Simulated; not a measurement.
# Hg6Se4Cl4S, a composed functional: a self-consistent calculation at fixed positions

Program: an electronic-structure code (development build), plane waves with its own PAW datasets. The cell is a crystal's, with a point defect. It was generated, and needn't be a real material.

## Input

Lengths are in Å, energies in eV and positions fractional. Keys for the starting density, mixing and convergence are left out.

```yaml
crystal:
  lattice:
    - [-4.693168, 4.703037, 4.697333]
    - [4.697878, -4.690285, 4.689291]
    - [4.709667, 4.706785, -4.684581]
  atoms:
    - { symbol: Hg, position: [0.250927, 0.552449, 0.30072] }
    - { symbol: Hg, position: [0.746381, 0.941874, 0.188688] }
    - { symbol: Hg, position: [0.302211, 0.251109, 0.551132] }
    - { symbol: Hg, position: [0.19537, 0.74716, 0.949066] }
    - { symbol: Hg, position: [0.547412, 0.302134, 0.249641] }
    - { symbol: Hg, position: [0.94038, 0.192911, 0.74517] }
    - { symbol: Se, position: [0.542592, 0.544852, 0.542412] }
    - { symbol: Se, position: [0.499307, 0.99789, 0.958527] }
    - { symbol: Se, position: [0.958527, 0.500236, 0.998771] }
    - { symbol: Se, position: [0.00033, 0.961828, 0.503311] }
    - { symbol: Cl, position: [0.025298, 0.028738, 0.027348] }
    - { symbol: Cl, position: [0.496687, 0.996553, 0.476054] }
    - { symbol: Cl, position: [0.472903, 0.506381, 0.001783] }
    - { symbol: Cl, position: [0.006038, 0.483535, 0.502114] }
    - { symbol: S, position: [0.621931, 0.743398, 0.367291] }
kpoints:
  mp_grid: { grid: [3, 3, 3], shift: [0.0, 0.0, 0.0] }
magnetization:
  spin_polarized: false
scf:
  occupations: { method: gaussian, width: 0.1136 }
  lower_state_search: "off"
hamiltonian:
  pseudopotentials: { kind: paw }
  xc: { exchange: b88, correlation: lyp }
basis:
  ecutwfc: 420
```

## Result

- Free energy: -110212.4561 eV per cell, -7347.4971 eV per atom (its zero depends on the PAW datasets)
- Energy extrapolated to zero smearing: -110212.4385 eV per cell
- Valence electrons: 218
- k-points at the start of the run: 14
- Spin: not polarised

Electrons near each atom are the smooth valence density's integral over a sphere (radii in Å: Hg 1.40, Se 1.40, Cl 1.28, S 1.32). The spheres may overlap, only waves up to 11 Å⁻¹ are summed, and the values aren't ionic charges.

| Atom | Electrons |
|---|---|
| Hg 1 | 18.57 |
| Hg 2 | 18.56 |
| Hg 3 | 18.59 |
| Hg 4 | 18.53 |
| Hg 5 | 18.51 |
| Hg 6 | 18.53 |
| Se 7 | 15.02 |
| Se 8 | 14.96 |
| Se 9 | 14.98 |
| Se 10 | 15.01 |
| Cl 11 | 6.14 |
| Cl 12 | 6.16 |
| Cl 13 | 6.16 |
| Cl 14 | 6.14 |
| S 15 | 5.26 |

Long-wave Fourier components of the smooth valence density, as its integral over the cell times exp(-iG·r), in electrons:

| h k l | d, Å | Re | Im |
|---|---|---|---|
| 0 0 1 | 6.665 | -2.85 | -20.0 |
| 1 0 0 | 6.654 | -4.23 | -13.4 |
| 0 1 0 | 6.648 | -0.24 | -10.2 |
| 1 0 -1 | 6.641 | 1.49 | -21.7 |
| 1 -1 0 | 6.641 | 4.22 | 21.2 |
| 0 1 -1 | 6.636 | -3.52 | 13.3 |
| 1 -1 1 | 4.705 | -56.3 | -4.55 |
| 1 -1 -1 | 4.704 | -60.0 | 1.62 |
| 1 1 -1 | 4.693 | -51.5 | -0.34 |
| 1 0 1 | 3.848 | 17.6 | 31.4 |
| 0 1 1 | 3.847 | 19.1 | 29.2 |
| 1 1 0 | 3.842 | 13.0 | 27.6 |
| 1 0 -2 | 3.841 | -13.6 | -26.1 |
| 0 1 -2 | 3.840 | 20.0 | 31.7 |

This state isn't known to be the ground state.
